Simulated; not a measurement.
# N2Lu2Tl2, PBE: a self-consistent calculation at fixed positions

Program: an electronic-structure code (development build), plane waves with its own PAW datasets. The cell is a known structure type with other elements put in, at an estimated volume. It was generated, and needn't be a real material.

## Input

Lengths are in Å, energies in eV and positions fractional. Keys for the starting density, mixing and convergence are left out.

```yaml
crystal:
  lattice:
    - [3.84205, 0.0, 0.0]
    - [0.0, 3.426746, 0.0]
    - [0.0, 0.0, 8.73016]
  atoms:
    - { symbol: "N", position: [0.0, 0.0, 0.97] }
    - { symbol: "N", position: [0.5, 0.5, 0.03] }
    - { symbol: Lu, position: [0.0, 0.5, 0.08] }
    - { symbol: Lu, position: [0.5, 0.0, 0.92] }
    - { symbol: Tl, position: [0.0, 0.0, 0.315] }
    - { symbol: Tl, position: [0.5, 0.5, 0.685] }
kpoints:
  mp_grid: { grid: [5, 5, 2], shift: [0.0, 0.5, 0.5] }
magnetization:
  spin_polarized: false
scf:
  occupations: { method: fermi_dirac, width: 0.0237 }
  lower_state_search: "off"
hamiltonian:
  pseudopotentials: { kind: paw }
  xc: pbe
basis:
  ecutwfc: 420
```

## Result

- Free energy: -53118.2389 eV per cell, -8853.0398 eV per atom (its zero depends on the PAW datasets)
- Energy extrapolated to zero smearing: -53118.2316 eV per cell
- Valence electrons: 86
- k-points at the start of the run: 9
- Spin: not polarised

Electrons near each atom are the smooth valence density's integral over a sphere (radii in Å: N 1.02, Lu 1.40, Tl 1.40). The spheres may overlap, only waves up to 11 Å⁻¹ are summed, and the values aren't ionic charges.

| Atom | Electrons |
|---|---|
| N 1 | 5.35 |
| N 2 | 5.35 |
| Lu 3 | 24.46 |
| Lu 4 | 24.46 |
| Tl 5 | 11.34 |
| Tl 6 | 11.34 |

Long-wave Fourier components of the smooth valence density, as its integral over the cell times exp(-iG·r), in electrons:

| h k l | d, Å | Re | Im |
|---|---|---|---|
| 0 0 1 | 8.730 | 41.6 | 0.00 |
| 0 0 2 | 4.365 | 17.3 | 0.00 |
| 1 0 1 | 3.517 | 0.00 | -31.4 |
| 1 0 -1 | 3.517 | 0.00 | 31.4 |
| 0 1 1 | 3.190 | 0.00 | 5.31 |
| 0 1 -1 | 3.190 | 0.00 | -5.31 |
| 0 0 3 | 2.910 | 20.5 | 0.00 |
| 1 0 2 | 2.884 | 0.00 | -16.5 |
| 1 0 -2 | 2.884 | 0.00 | 16.5 |
| 0 1 2 | 2.695 | 0.00 | 38.4 |
| 0 1 -2 | 2.695 | 0.00 | -38.4 |
| 1 1 0 | 2.557 | -13.7 | 0.00 |
| 1 -1 0 | 2.557 | -13.7 | 0.00 |
| 1 1 1 | 2.454 | -24.9 | 0.00 |

This state isn't known to be the ground state.
